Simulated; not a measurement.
# ZrGaNi2, a composed functional: a self-consistent calculation at fixed positions

Program: an electronic-structure code (development build), plane waves with its own PAW datasets. The cell matches entry 1522464 of the Crystallography Open Database, at 1.015 times its volume per atom.

## Input

Lengths are in Å, energies in eV and positions fractional. Keys for the starting density, mixing and convergence are left out.

```yaml
crystal:
  lattice:
    - [0.0, 3.066521, 3.066521]
    - [3.066521, 0.0, 3.066521]
    - [3.066521, 3.066521, 0.0]
  atoms:
    - { symbol: Zr, position: [0.5, 0.5, 0.5] }
    - { symbol: Ga, position: [0.0, 0.0, 0.0] }
    - { symbol: Ni, position: [0.25, 0.25, 0.25] }
    - { symbol: Ni, position: [0.75, 0.75, 0.75] }
kpoints:
  mp_grid: { grid: [5, 5, 5], shift: [0.0, 0.0, 0.0] }
magnetization:
  spin_polarized: false
scf:
  occupations: { method: fermi_dirac }
  lower_state_search: "off"
hamiltonian:
  pseudopotentials: { kind: paw }
  xc: { exchange: r2scan, correlation: pbe }
basis:
  ecutwfc: 500
```

## Result

- Free energy: -19675.5682 eV per cell, -4918.8920 eV per atom (its zero depends on the PAW datasets)
- Energy extrapolated to zero smearing: -19675.5140 eV per cell
- Valence electrons: 61
- k-points at the start of the run: 10
- Spin: not polarised

Electrons near each atom are the smooth valence density's integral over a sphere (radii in Å: Zr 1.40, Ga 1.40, Ni 1.38). The spheres may overlap, only waves up to 11 Å⁻¹ are summed, and the values aren't ionic charges.

| Atom | Electrons |
|---|---|
| Zr 1 | 10.14 |
| Ga 2 | 12.28 |
| Ni 3 | 17.76 |
| Ni 4 | 17.76 |

Long-wave Fourier components of the smooth valence density, as its integral over the cell times exp(-iG·r), in electrons:

| h k l | d, Å | Re | Im |
|---|---|---|---|
| 0 1 0 | 3.541 | 2.88 | 0.00 |
| 1 0 0 | 3.541 | 2.88 | 0.00 |
| 0 0 1 | 3.541 | 2.88 | 0.00 |
| 1 1 1 | 3.541 | 2.88 | 0.00 |
| 1 1 0 | 3.067 | -12.4 | 0.00 |
| 0 1 1 | 3.067 | -12.4 | 0.00 |
| 1 0 1 | 3.067 | -12.4 | 0.00 |
| 1 -1 0 | 2.168 | 33.3 | 0.00 |
| 1 2 1 | 2.168 | 33.3 | 0.00 |
| 2 1 1 | 2.168 | 33.3 | 0.00 |
| 0 1 -1 | 2.168 | 33.3 | 0.00 |
| 1 0 -1 | 2.168 | 33.3 | 0.00 |
| 1 1 2 | 2.168 | 33.3 | 0.00 |
| 1 -1 1 | 1.849 | 3.84 | 0.00 |

This state isn't known to be the ground state.
